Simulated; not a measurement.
# InClBr2, PBE: a self-consistent calculation at fixed positions

Program: an electronic-structure code (development build), plane waves with its own PAW datasets. The system is an isolated atom, molecule or cluster in a periodic box.

## Input

Lengths are in Å, energies in eV and positions fractional. Keys for the starting density, mixing and convergence are left out.

```yaml
crystal:
  lattice:
    - [13.405882, 0.0, 0.0]
    - [0.0, 11.764942, 0.0]
    - [0.0, 0.0, 13.591055]
  atoms:
    - { symbol: In, position: [0.496884233, 0.438507088, 0.50106791] }
    - { symbol: Cl, position: [0.425794965, 0.515902337, 0.369923231] }
    - { symbol: Br, position: [0.375032915, 0.427341414, 0.630076769] }
    - { symbol: Br, position: [0.624967085, 0.572658586, 0.554292471] }
kpoints:
  mp_grid: { grid: [1, 1, 1], shift: [0.0, 0.0, 0.0] }
magnetization:
  spin_polarized: false
scf:
  occupations: { method: methfessel_paxton, width: 0.0213 }
  lower_state_search: "off"
hamiltonian:
  pseudopotentials: { kind: paw }
  xc: pbe
basis:
  ecutwfc: 420
```

## Result

- Free energy: -12245.7789 eV per cell, -3061.4447 eV per atom (its zero depends on the PAW datasets)
- Energy extrapolated to zero smearing: -12245.7789 eV per cell
- Valence electrons: 34
- k-points at the start of the run: 1
- Spin: not polarised

Electrons near each atom are the smooth valence density's integral over a sphere (radii in Å: In 1.40, Cl 1.28, Br 1.40). The spheres may overlap, only waves up to 11 Å⁻¹ are summed, and the values aren't ionic charges.

| Atom | Electrons |
|---|---|
| In 1 | 11.62 |
| Cl 2 | 6.25 |
| Br 3 | 6.08 |
| Br 4 | 6.06 |

Long-wave Fourier components of the smooth valence density, as its integral over the cell times exp(-iG·r), in electrons:

| h k l | d, Å | Re | Im |
|---|---|---|---|
| 0 0 1 | 13.591 | -28.0 | 2.32 |
| 1 0 0 | 13.406 | -27.9 | -3.36 |
| 0 1 0 | 11.765 | -30.1 | -3.79 |
| 1 0 1 | 9.544 | 22.9 | 0.45 |
| 1 0 -1 | 9.544 | 23.7 | 1.82 |
| 0 1 1 | 8.895 | 26.4 | 1.71 |
| 0 1 -1 | 8.895 | 23.1 | 4.57 |
| 1 1 0 | 8.843 | 21.0 | 6.85 |
| 1 -1 0 | 8.843 | 28.7 | -0.60 |
| 1 1 1 | 7.412 | -18.3 | -6.52 |
| 1 1 -1 | 7.412 | -17.0 | -2.36 |
| 1 -1 1 | 7.412 | -22.0 | 4.46 |
| 1 -1 -1 | 7.412 | -25.5 | -0.18 |
| 0 0 2 | 6.795 | 14.9 | -3.70 |

This state isn't known to be the ground state.
